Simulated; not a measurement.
# Se4Rh2Ni, PBE: a self-consistent calculation at fixed positions

Program: an electronic-structure code (development build), plane waves with its own PAW datasets. The cell is strained, with displaced atoms. It was generated, and needn't be a real material.

## Input

Lengths are in Å, energies in eV and positions fractional. Keys for the starting density, mixing and convergence are left out.

```yaml
crystal:
  lattice:
    - [-0.013477, 3.647716, 0.021365]
    - [6.092453, -1.846605, -0.033504]
    - [2.969036, -0.043388, -5.485809]
  atoms:
    - { symbol: Se, position: [0.14955, 0.256882, 0.502565] }
    - { symbol: Se, position: [0.834772, 0.703315, 0.476518] }
    - { symbol: Se, position: [0.62623, 0.309331, 0.985236] }
    - { symbol: Se, position: [0.336562, 0.757381, 0.957803] }
    - { symbol: Rh, position: [0.679875, 0.492616, 0.286777], spin: 1, spin_axis: [1.0, 0.0, 0.0] }
    - { symbol: Rh, position: [0.260834, 0.504823, 0.697614], spin: 1, spin_axis: [-0.5, 0.86602, 0.0] }
    - { symbol: Ni, position: [0.007085, 0.980027, 0.982872], spin: 2, spin_axis: [-0.49999, -0.86603, 0.0] }
kpoints:
  mp_grid: { grid: [5, 4, 4], shift: [0.0, 0.0, 0.0] }
magnetization:
  noncollinear: true
  spin_orbit: false
scf:
  occupations: { method: cold, width: 0.0126 }
hamiltonian:
  pseudopotentials: { kind: paw }
  xc: pbe
basis:
  ecutwfc: 420
```

## Result

- Free energy: -40520.9277 eV per cell, -5788.7040 eV per atom (its zero depends on the PAW datasets)
- Energy extrapolated to zero smearing: -40520.9277 eV per cell
- Valence electrons: 116
- k-points at the start of the run: 42
- Spin: spinor wavefunctions, with every site's spin moment under 0.01 μB

Electrons near each atom are the smooth valence density's integral over a sphere (radii in Å: Se 1.40, Rh 1.40, Ni 1.38). The spheres may overlap, only waves up to 11 Å⁻¹ are summed, and the values aren't ionic charges.

| Atom | Electrons |
|---|---|
| Se 1 | 15.62 |
| Se 2 | 15.84 |
| Se 3 | 15.21 |
| Se 4 | 15.22 |
| Rh 5 | 17.10 |
| Rh 6 | 16.94 |
| Ni 7 | 17.78 |

Long-wave Fourier components of the smooth valence density, as the integral over the cell of the density times exp(-iG·r), in electrons:

| h k l | d, Å | Re | Im |
|---|---|---|---|
| 0 0 1 | 5.474 | 7.80 | 4.49 |
| 0 1 0 | 5.341 | -21.8 | 2.17 |
| 0 1 1 | 5.297 | 22.6 | 5.64 |
| 1 -1 0 | 3.453 | 21.3 | -7.99 |
| 1 0 0 | 3.451 | 7.05 | -2.80 |
| 1 -1 -1 | 3.167 | 4.35 | -1.22 |
| 0 1 -1 | 3.143 | 21.2 | 0.71 |
| 1 0 1 | 3.129 | 13.2 | 1.27 |
| 0 1 2 | 3.116 | 17.8 | 3.76 |
| 0 2 1 | 3.043 | 7.92 | 15.5 |
| 1 0 -1 | 2.747 | -30.5 | -3.32 |
| 0 0 2 | 2.737 | 34.8 | 10.9 |
| 1 -1 1 | 2.724 | -35.3 | -12.4 |
| 1 -2 -1 | 2.703 | 27.6 | -5.55 |

This state isn't known to be the ground state.
